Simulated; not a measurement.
# Bi2Te2Ba, r2SCAN: a self-consistent calculation at fixed positions

Program: an electronic-structure code (development build), plane waves with its own PAW datasets. The cell is a known structure type with other elements put in, then strained and with its atoms displaced. It was generated, and needn't be a real material.

## Input

Lengths are in Å, energies in eV and positions fractional. Keys for the starting density, mixing and convergence are left out.

```yaml
crystal:
  lattice:
    - [4.23712, 0.134826, 0.034812]
    - [-2.001797, 3.767065, -0.092936]
    - [-1.998342, 1.007073, 10.409165]
  atoms:
    - { symbol: Bi, position: [0.149879, 0.907945, 0.334524] }
    - { symbol: Bi, position: [0.885965, 0.116761, 0.675466] }
    - { symbol: Te, position: [0.714986, 0.280251, 0.156913] }
    - { symbol: Te, position: [0.26607, 0.719388, 0.852615] }
    - { symbol: Ba, position: [0.516108, 0.4865, 0.499669] }
kpoints:
  mp_grid: { grid: [5, 5, 2], shift: [0.0, 0.0, 0.5] }
magnetization:
  spin_polarized: false
scf:
  occupations: { method: fermi_dirac }
  lower_state_search: "off"
hamiltonian:
  pseudopotentials: { kind: paw }
  xc: r2scan
basis:
  ecutwfc: 500
```

## Result

- Free energy: -44773.9503 eV per cell, -8954.7901 eV per atom (its zero depends on the PAW datasets)
- Energy extrapolated to zero smearing: -44773.8659 eV per cell
- Valence electrons: 72
- k-points at the start of the run: 25
- Spin: not polarised

Electrons near each atom are the smooth valence density's integral over a sphere (radii in Å: Bi 1.40, Te 1.40, Ba 1.40). The spheres may overlap, only waves up to 11 Å⁻¹ are summed, and the values aren't ionic charges.

| Atom | Electrons |
|---|---|
| Bi 1 | 12.99 |
| Bi 2 | 12.96 |
| Te 3 | 13.96 |
| Te 4 | 13.96 |
| Ba 5 | 7.65 |

Long-wave Fourier components of the smooth valence density, as its integral over the cell times exp(-iG·r), in electrons:

| h k l | d, Å | Re | Im |
|---|---|---|---|
| 0 0 1 | 10.444 | -4.93 | -0.12 |
| 0 0 2 | 5.222 | -14.7 | 1.35 |
| 0 1 0 | 3.817 | 6.38 | -1.63 |
| 1 0 0 | 3.775 | 4.70 | -1.20 |
| 1 0 -1 | 3.701 | -8.77 | -2.72 |
| 0 1 1 | 3.683 | -12.4 | 0.69 |
| 1 -1 -1 | 3.571 | 5.54 | 0.32 |
| 1 -1 0 | 3.542 | -14.1 | -2.02 |
| 0 1 -1 | 3.494 | 2.20 | 1.61 |
| 0 0 3 | 3.482 | -6.43 | 0.08 |
| 1 0 1 | 3.417 | 1.79 | 2.53 |
| 1 0 -2 | 3.258 | -38.2 | -0.87 |
| 1 -1 -2 | 3.236 | 1.38 | 0.34 |
| 0 1 2 | 3.209 | -36.6 | 2.87 |

This state isn't known to be the ground state.
